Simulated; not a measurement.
# S4Cl3Hg6, a composed functional: a self-consistent calculation at fixed positions

Program: an electronic-structure code (development build), plane waves with its own PAW datasets. The cell is a crystal's, with a point defect. It was generated, and needn't be a real material.

## Input

Lengths are in Å, energies in eV and positions fractional. Keys for the starting density, mixing and convergence are left out.

```yaml
crystal:
  lattice:
    - [-4.582623, 4.499234, 4.51482]
    - [4.405685, -4.402728, 4.241376]
    - [4.434205, 4.25431, -4.418313]
  atoms:
    - { symbol: S, position: [0.552112, 0.560483, 0.562445] }
    - { symbol: S, position: [0.507056, 0.994288, 0.965406] }
    - { symbol: S, position: [0.953463, 0.487436, 0.988037] }
    - { symbol: S, position: [0.999785, 0.946391, 0.50553] }
    - { symbol: Cl, position: [0.04321, 0.048682, 0.022106] }
    - { symbol: Cl, position: [0.479874, 0.523783, 0.014651] }
    - { symbol: Cl, position: [0.996244, 0.473218, 0.510578] }
    - { symbol: Hg, position: [0.2413, 0.523484, 0.288242] }
    - { symbol: Hg, position: [0.748795, 0.959284, 0.202663] }
    - { symbol: Hg, position: [0.302166, 0.249497, 0.56882] }
    - { symbol: Hg, position: [0.201131, 0.753889, 0.942347] }
    - { symbol: Hg, position: [0.531742, 0.290957, 0.246223] }
    - { symbol: Hg, position: [0.966051, 0.194716, 0.764007] }
kpoints:
  mp_grid: { grid: [3, 3, 3], shift: [0.0, 0.0, 0.5] }
magnetization:
  spin_polarized: false
scf:
  occupations: { method: fermi_dirac, width: 0.0861 }
  lower_state_search: "off"
hamiltonian:
  pseudopotentials: { kind: paw }
  xc: { exchange: r2scan, correlation: pbe }
basis:
  ecutwfc: 500
```

## Result

- Free energy: -89834.3921 eV per cell, -6910.3379 eV per atom (its zero depends on the PAW datasets)
- Energy extrapolated to zero smearing: -89834.3505 eV per cell
- Valence electrons: 165
- k-points at the start of the run: 14
- Spin: not polarised

Electrons near each atom are the smooth valence density's integral over a sphere (radii in Å: S 1.32, Cl 1.28, Hg 1.40). The spheres may overlap, only waves up to 11 Å⁻¹ are summed, and the values aren't ionic charges.

| Atom | Electrons |
|---|---|
| S 1 | 5.31 |
| S 2 | 5.53 |
| S 3 | 5.39 |
| S 4 | 5.38 |
| Cl 5 | 6.28 |
| Cl 6 | 6.25 |
| Cl 7 | 6.24 |
| Hg 8 | 18.58 |
| Hg 9 | 18.65 |
| Hg 10 | 18.58 |
| Hg 11 | 18.61 |
| Hg 12 | 18.54 |
| Hg 13 | 18.66 |

Long-wave Fourier components of the smooth valence density, as its integral over the cell times exp(-iG·r), in electrons:

| h k l | d, Å | Re | Im |
|---|---|---|---|
| 1 0 -1 | 6.342 | -7.44 | -24.1 |
| 1 -1 0 | 6.320 | 9.91 | 23.5 |
| 1 0 0 | 6.253 | 6.33 | -25.2 |
| 0 1 -1 | 6.122 | 8.53 | 18.1 |
| 0 0 1 | 6.115 | 9.47 | -17.8 |
| 0 1 0 | 6.096 | -4.51 | -25.1 |
| 1 -1 -1 | 4.415 | -28.2 | 2.56 |
| 1 1 -1 | 4.375 | -27.2 | -4.54 |
| 1 -1 1 | 4.374 | -23.5 | 3.61 |
| 2 -1 -1 | 3.699 | -9.57 | 29.0 |
| 2 0 -1 | 3.673 | 17.3 | -32.9 |
| 2 -1 0 | 3.668 | -20.4 | 31.3 |
| 1 0 -2 | 3.589 | -7.63 | -33.5 |
| 1 1 -2 | 3.580 | -10.4 | -41.4 |

This state isn't known to be the ground state.
